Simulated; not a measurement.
# Zr3VO, a composed functional: a self-consistent calculation at fixed positions

Program: an electronic-structure code (development build), plane waves with its own PAW datasets. The cell is a known structure type with other elements put in, at an estimated volume. It was generated, and needn't be a real material.

## Input

Lengths are in Å, energies in eV and positions fractional. Keys for the starting density, mixing and convergence are left out.

```yaml
crystal:
  lattice:
    - [4.12947734, 0.0, 0.0]
    - [0.0, 4.12947734, 0.0]
    - [0.0, 0.0, 4.12947734]
  atoms:
    - { symbol: Zr, position: [0.0, 0.5, 0.5] }
    - { symbol: Zr, position: [0.5, 0.0, 0.5] }
    - { symbol: Zr, position: [0.5, 0.5, 0.0] }
    - { symbol: V, position: [0.0, 0.0, 0.0], spin: 2.0 }
    - { symbol: O, position: [0.5, 0.5, 0.5] }
kpoints:
  mp_grid: { grid: [4, 4, 4], shift: [0, 0, 0] }
magnetization:
  spin_polarized: true
scf:
  occupations: { method: fermi_dirac }
hamiltonian:
  pseudopotentials: { kind: paw }
  xc: { preset: r2scan0, exx: 0.172 }
basis:
  ecutwfc: 500
```

## Result

- Free energy: -16067.9871 eV per cell, -3213.5974 eV per atom (its zero depends on the PAW datasets)
- Energy extrapolated to zero smearing: -16067.9640 eV per cell
- Valence electrons: 55
- k-points at the start of the run: 10
- Spin: collinear
- Total spin moment of the cell: about 1.3 μB

Electrons near each atom are the smooth valence density's integral over a sphere (radii in Å: Zr 1.40, V 1.40, O 0.95). The spheres may overlap, only waves up to 11 Å⁻¹ are summed, and the values aren't ionic charges. The spin moments are the program's own, from other spheres that don't overlap.

| Atom | Electrons | Spin moment, μB |
|---|---|---|
| Zr 1 | 10.69 | -0.08 |
| Zr 2 | 10.69 | -0.08 |
| Zr 3 | 10.69 | -0.08 |
| V 4 | 12.32 | 1.81 |
| O 5 | 6.13 | -0.02 |

Long-wave Fourier components of the smooth valence density, as its integral over the cell times exp(-iG·r), in electrons:

| h k l | d, Å | Re | Im |
|---|---|---|---|
| 0 0 1 | 4.130 | -2.91 | 0.00 |
| 0 1 0 | 4.130 | -2.91 | 0.00 |
| 1 0 0 | 4.130 | -2.91 | 0.00 |
| 0 1 1 | 2.920 | 6.66 | 0.00 |
| 0 1 -1 | 2.920 | 6.66 | 0.00 |
| 1 0 1 | 2.920 | 6.66 | 0.00 |
| 1 0 -1 | 2.920 | 6.66 | 0.00 |
| 1 1 0 | 2.920 | 6.66 | 0.00 |
| 1 -1 0 | 2.920 | 6.66 | 0.00 |
| 1 1 1 | 2.384 | 16.0 | 0.00 |
| 1 1 -1 | 2.384 | 16.0 | 0.00 |
| 1 -1 1 | 2.384 | 16.0 | 0.00 |
| 1 -1 -1 | 2.384 | 16.0 | 0.00 |
| 0 0 2 | 2.065 | 19.1 | 0.00 |

This state isn't known to be the ground state. A hybrid can settle in a wrong state on a partly filled d or f shell, so these values are doubtful.
